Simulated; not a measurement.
# Ga6Dy2, PBE +U: a self-consistent calculation at fixed positions

Program: an electronic-structure code (development build), plane waves with its own PAW datasets. The cell matches entry 1524226 of the Crystallography Open Database, at 0.972 times its volume per atom.

## Input

Lengths are in Å, energies in eV and positions fractional. Keys for the starting density, mixing and convergence are left out.

```yaml
crystal:
  lattice:
    - [4.23117849, 0.0, 0.0]
    - [0.0, 4.23117849, 0.0]
    - [0.0, 0.0, 8.46235698]
  atoms:
    - { symbol: Ga, position: [0.0, 0.5, 0.25] }
    - { symbol: Ga, position: [0.0, 0.5, 0.75] }
    - { symbol: Ga, position: [0.5, 0.0, 0.25] }
    - { symbol: Ga, position: [0.5, 0.0, 0.75] }
    - { symbol: Ga, position: [0.5, 0.5, 0.0] }
    - { symbol: Ga, position: [0.5, 0.5, 0.5] }
    - { symbol: Dy, position: [0.0, 0.0, 0.0], spin: 5.0 }
    - { symbol: Dy, position: [0.0, 0.0, 0.5], spin: -5.0 }
kpoints:
  mp_grid: { grid: [4, 4, 2], shift: [0.5, 0.5, 0.0] }
magnetization:
  spin_polarized: true
scf:
  occupations: { method: methfessel_paxton, width: 0.0918 }
hamiltonian:
  pseudopotentials: { kind: paw }
  xc: pbe
  hubbard:
    projectors: all-electron-ortho-atomic
    sites: [{ species: Dy, l: f, u_eff: 3.57 }]
basis:
  ecutwfc: 420
```

## Result

- Free energy: -43911.8598 eV per cell, -5488.9825 eV per atom (its zero depends on the PAW datasets)
- Energy extrapolated to zero smearing: -43911.8585 eV per cell
- Valence electrons: 118
- k-points at the start of the run: 16 (the crystal's symmetry wasn't imposed)
- Spin: collinear
- Total spin moment of the cell: about 0.0 μB

Electrons near each atom are the smooth valence density's integral over a sphere (radii in Å: Ga 1.40, Dy 1.40). The spheres may overlap, only waves up to 11 Å⁻¹ are summed, and the values aren't ionic charges. The spin moments are the program's own, from other spheres that don't overlap.

| Atom | Electrons | Spin moment, μB |
|---|---|---|
| Ga 1 | 11.96 | 0.00 |
| Ga 2 | 11.96 | 0.00 |
| Ga 3 | 11.96 | 0.00 |
| Ga 4 | 11.96 | 0.00 |
| Ga 5 | 11.96 | -0.01 |
| Ga 6 | 11.96 | 0.01 |
| Dy 7 | 17.80 | 5.01 |
| Dy 8 | 17.80 | -5.01 |

Long-wave Fourier components of the smooth valence density, as its integral over the cell times exp(-iG·r), in electrons:

| h k l | d, Å | Re | Im |
|---|---|---|---|
| 0 0 2 | 4.231 | 9.53 | 0.00 |
| 0 1 0 | 4.231 | 9.51 | 0.00 |
| 1 0 0 | 4.231 | 9.51 | 0.00 |
| 0 1 2 | 2.992 | 6.68 | 0.00 |
| 0 1 -2 | 2.992 | 6.70 | 0.00 |
| 1 0 2 | 2.992 | 6.70 | 0.00 |
| 1 0 -2 | 2.992 | 6.68 | 0.00 |
| 1 1 0 | 2.992 | 6.69 | 0.00 |
| 1 -1 0 | 2.992 | 6.69 | 0.00 |
| 1 1 2 | 2.443 | 68.9 | 0.00 |
| 1 1 -2 | 2.443 | 68.9 | 0.00 |
| 1 -1 2 | 2.443 | 68.9 | 0.00 |
| 1 -1 -2 | 2.443 | 68.9 | 0.00 |
| 0 1 -3 | 2.347 | -0.02 | 0.00 |

This state isn't known to be the ground state. An open f shell has many self-consistent states, and a run often ends in a higher one.
